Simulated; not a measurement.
# HoNi5, PBE: a self-consistent calculation at fixed positions

Program: an electronic-structure code (development build), plane waves with its own PAW datasets. The cell matches entry 1537728 of the Crystallography Open Database, at 0.966 times its volume per atom.

## Input

Lengths are in Å, energies in eV and positions fractional. Keys for the starting density, mixing and convergence are left out.

```yaml
crystal:
  lattice:
    - [4.81120464, 0.0, 0.0]
    - [-2.40560232, 4.16662975, 0.0]
    - [0.0, 0.0, 3.92053372]
  atoms:
    - { symbol: Ho, position: [0.0, 0.0, 0.0], spin: 4.0 }
    - { symbol: Ni, position: [0.3333, 0.6667, 0.0], spin: -2.0 }
    - { symbol: Ni, position: [0.6666, 0.3333, 0.0], spin: 2.0 }
    - { symbol: Ni, position: [0.5, 0.0, 0.5], spin: -2.0 }
    - { symbol: Ni, position: [0.5, 0.5, 0.5], spin: 2.0 }
    - { symbol: Ni, position: [0.0, 0.5, 0.5], spin: -2.0 }
kpoints:
  mp_grid: { grid: [4, 4, 5], shift: [0.0, 0.0, 0.5] }
magnetization:
  spin_polarized: true
scf:
  occupations: { method: fermi_dirac }
hamiltonian:
  pseudopotentials: { kind: paw }
  xc: pbe
basis:
  ecutwfc: 420
```

## Result

- Free energy: -40519.6293 eV per cell, -6753.2716 eV per atom (its zero depends on the PAW datasets)
- Energy extrapolated to zero smearing: -40519.4953 eV per cell
- Valence electrons: 111
- k-points at the start of the run: 42 (the crystal's symmetry wasn't imposed)
- Spin: collinear
- Total spin moment of the cell: about 5.0 μB

Electrons near each atom are the smooth valence density's integral over a sphere (radii in Å: Ho 1.40, Ni 1.38). The spheres may overlap, only waves up to 11 Å⁻¹ are summed, and the values aren't ionic charges. The spin moments are the program's own, from other spheres that don't overlap.

| Atom | Electrons | Spin moment, μB |
|---|---|---|
| Ho 1 | 19.01 | 3.74 |
| Ni 2 | 17.98 | 0.25 |
| Ni 3 | 17.98 | 0.25 |
| Ni 4 | 18.00 | 0.26 |
| Ni 5 | 18.00 | 0.26 |
| Ni 6 | 18.00 | 0.26 |

Long-wave Fourier components of the smooth valence density, as its integral over the cell times exp(-iG·r), in electrons:

| h k l | d, Å | Re | Im |
|---|---|---|---|
| 0 1 0 | 4.167 | -14.6 | 0.00 |
| 1 0 0 | 4.167 | -14.7 | 0.00 |
| 1 -1 0 | 4.167 | -14.7 | 0.00 |
| 0 0 1 | 3.921 | 0.69 | 0.00 |
| 0 1 1 | 2.855 | 13.0 | 0.00 |
| 0 1 -1 | 2.855 | 13.0 | 0.00 |
| 1 0 1 | 2.855 | 13.0 | 0.00 |
| 1 0 -1 | 2.855 | 13.0 | 0.00 |
| 1 -1 1 | 2.855 | 13.0 | 0.00 |
| 1 -1 -1 | 2.855 | 13.0 | 0.00 |
| 1 1 0 | 2.406 | 23.2 | 0.01 |
| 1 -2 0 | 2.406 | 23.2 | 0.01 |
| 2 -1 0 | 2.406 | 23.2 | 0.02 |
| 0 2 0 | 2.083 | 31.3 | 0.00 |

This state isn't known to be the ground state. An open f shell has many self-consistent states, and a run often ends in a higher one.
